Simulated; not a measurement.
# SbEuNi, a composed functional: a self-consistent calculation at fixed positions

Program: an electronic-structure code (development build), plane waves with its own PAW datasets. The cell is a known structure type with other elements put in, at an estimated volume. It was generated, and needn't be a real material.

## Input

Lengths are in Å, energies in eV and positions fractional. Keys for the starting density, mixing and convergence are left out.

```yaml
crystal:
  lattice:
    - [0.0, 3.241231, 3.241231]
    - [3.241231, 0.0, 3.241231]
    - [3.241231, 3.241231, 0.0]
  atoms:
    - { symbol: Sb, position: [0.0, 0.0, 0.0] }
    - { symbol: Eu, position: [0.5, 0.5, 0.5] }
    - { symbol: Ni, position: [0.25, 0.25, 0.25] }
kpoints:
  mp_grid: { grid: [5, 5, 5], shift: [0.0, 0.0, 0.0] }
magnetization:
  spin_polarized: false
scf:
  occupations: { method: fermi_dirac }
  lower_state_search: "off"
hamiltonian:
  pseudopotentials: { kind: paw }
  xc:
    exchange: { pbe: { weight: 1.0, kappa: 0.888, mu: 0.2011 } }
    correlation: { pbe: { weight: 1.0, beta: 0.0809 } }
basis:
  ecutwfc: 420
```

## Result

- Free energy: -21030.8359 eV per cell, -7010.2786 eV per atom (its zero depends on the PAW datasets)
- Energy extrapolated to zero smearing: -21030.4153 eV per cell
- Valence electrons: 50
- k-points at the start of the run: 10
- Spin: not polarised

Electrons near each atom are the smooth valence density's integral over a sphere (radii in Å: Sb 1.40, Eu 1.40, Ni 1.38). The spheres may overlap, only waves up to 11 Å⁻¹ are summed, and the values aren't ionic charges.

| Atom | Electrons |
|---|---|
| Sb 1 | 13.18 |
| Eu 2 | 14.85 |
| Ni 3 | 17.57 |

Long-wave Fourier components of the smooth valence density, as the integral over the cell of the density times exp(-iG·r), in electrons:

| h k l | d, Å | Re | Im |
|---|---|---|---|
| 0 0 1 | 3.743 | -0.97 | -15.0 |
| 0 1 0 | 3.743 | -0.97 | -15.0 |
| 1 0 0 | 3.743 | -0.97 | -15.0 |
| 1 1 1 | 3.743 | -0.97 | 15.0 |
| 0 1 1 | 3.241 | 5.57 | 0.00 |
| 1 0 1 | 3.241 | 5.57 | 0.00 |
| 1 1 0 | 3.241 | 5.57 | 0.00 |
| 0 1 -1 | 2.292 | 25.6 | 0.00 |
| 1 0 -1 | 2.292 | 25.6 | 0.00 |
| 1 1 2 | 2.292 | 25.6 | 0.00 |
| 1 2 1 | 2.292 | 25.6 | 0.00 |
| 1 -1 0 | 2.292 | 25.6 | 0.00 |
| 2 1 1 | 2.292 | 25.6 | 0.00 |
| 0 1 2 | 1.954 | 0.00 | 10.2 |

This state isn't known to be the ground state. Spin polarisation was switched off, and a magnetic state may lie much lower.
